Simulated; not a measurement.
# ThCl6Cs2, PBE: a self-consistent calculation at fixed positions

Program: an electronic-structure code (development build), plane waves with its own PAW datasets. The cell matches entry 2310668 of the Crystallography Open Database, at 1.001 times its volume per atom.

## Input

Lengths are in Å, energies in eV and positions fractional. Keys for the starting density, mixing and convergence are left out.

```yaml
crystal:
  lattice:
    - [7.616816, 0.0, 0.0]
    - [-3.808408, 6.596359, 0.0]
    - [0.0, 0.0, 6.040233]
  atoms:
    - { symbol: Th, position: [0.0, 0.0, 0.0] }
    - { symbol: Cl, position: [0.178, 0.822, 0.256] }
    - { symbol: Cl, position: [0.178, 0.356, 0.256] }
    - { symbol: Cl, position: [0.644, 0.822, 0.256] }
    - { symbol: Cl, position: [0.822, 0.178, 0.744] }
    - { symbol: Cl, position: [0.356, 0.178, 0.744] }
    - { symbol: Cl, position: [0.822, 0.644, 0.744] }
    - { symbol: Cs, position: [0.3333, 0.6667, 0.75] }
    - { symbol: Cs, position: [0.6667, 0.3333, 0.25] }
kpoints:
  mp_grid: { grid: [3, 3, 3], shift: [0.0, 0.0, 0.0] }
magnetization:
  spin_polarized: false
scf:
  occupations: { method: cold, width: 0.1307 }
  lower_state_search: "off"
hamiltonian:
  pseudopotentials: { kind: paw }
  xc: pbe
basis:
  ecutwfc: 420
```

## Result

- Free energy: -31071.3106 eV per cell, -3452.3678 eV per atom (its zero depends on the PAW datasets)
- Energy extrapolated to zero smearing: -31071.3106 eV per cell
- Valence electrons: 72
- k-points at the start of the run: 10
- Spin: not polarised

Electrons near each atom are the smooth valence density's integral over a sphere (radii in Å: Th 1.40, Cl 1.28, Cs 1.40). The spheres may overlap, only waves up to 11 Å⁻¹ are summed, and the values aren't ionic charges.

| Atom | Electrons |
|---|---|
| Th 1 | 8.38 |
| Cl 2 | 6.20 |
| Cl 3 | 6.20 |
| Cl 4 | 6.20 |
| Cl 5 | 6.20 |
| Cl 6 | 6.20 |
| Cl 7 | 6.20 |
| Cs 8 | 6.68 |
| Cs 9 | 6.68 |

Long-wave Fourier components of the smooth valence density, as its integral over the cell times exp(-iG·r), in electrons:

| h k l | d, Å | Re | Im |
|---|---|---|---|
| 0 1 0 | 6.596 | 5.25 | 0.00 |
| 1 0 0 | 6.596 | 5.25 | 0.00 |
| 1 -1 0 | 6.596 | 5.24 | 0.00 |
| 0 0 1 | 6.040 | 7.17 | 0.00 |
| 0 1 1 | 4.455 | 7.97 | 0.00 |
| 0 1 -1 | 4.455 | 5.03 | 0.00 |
| 1 0 1 | 4.455 | 5.03 | 0.00 |
| 1 0 -1 | 4.455 | 7.97 | 0.00 |
| 1 -1 1 | 4.455 | 7.97 | 0.00 |
| 1 -1 -1 | 4.455 | 5.02 | 0.00 |
| 1 1 0 | 3.808 | 5.43 | 0.00 |
| 1 -2 0 | 3.808 | 5.43 | 0.00 |
| 2 -1 0 | 3.808 | 5.43 | 0.00 |
| 0 2 0 | 3.298 | -10.9 | 0.00 |

This state isn't known to be the ground state.
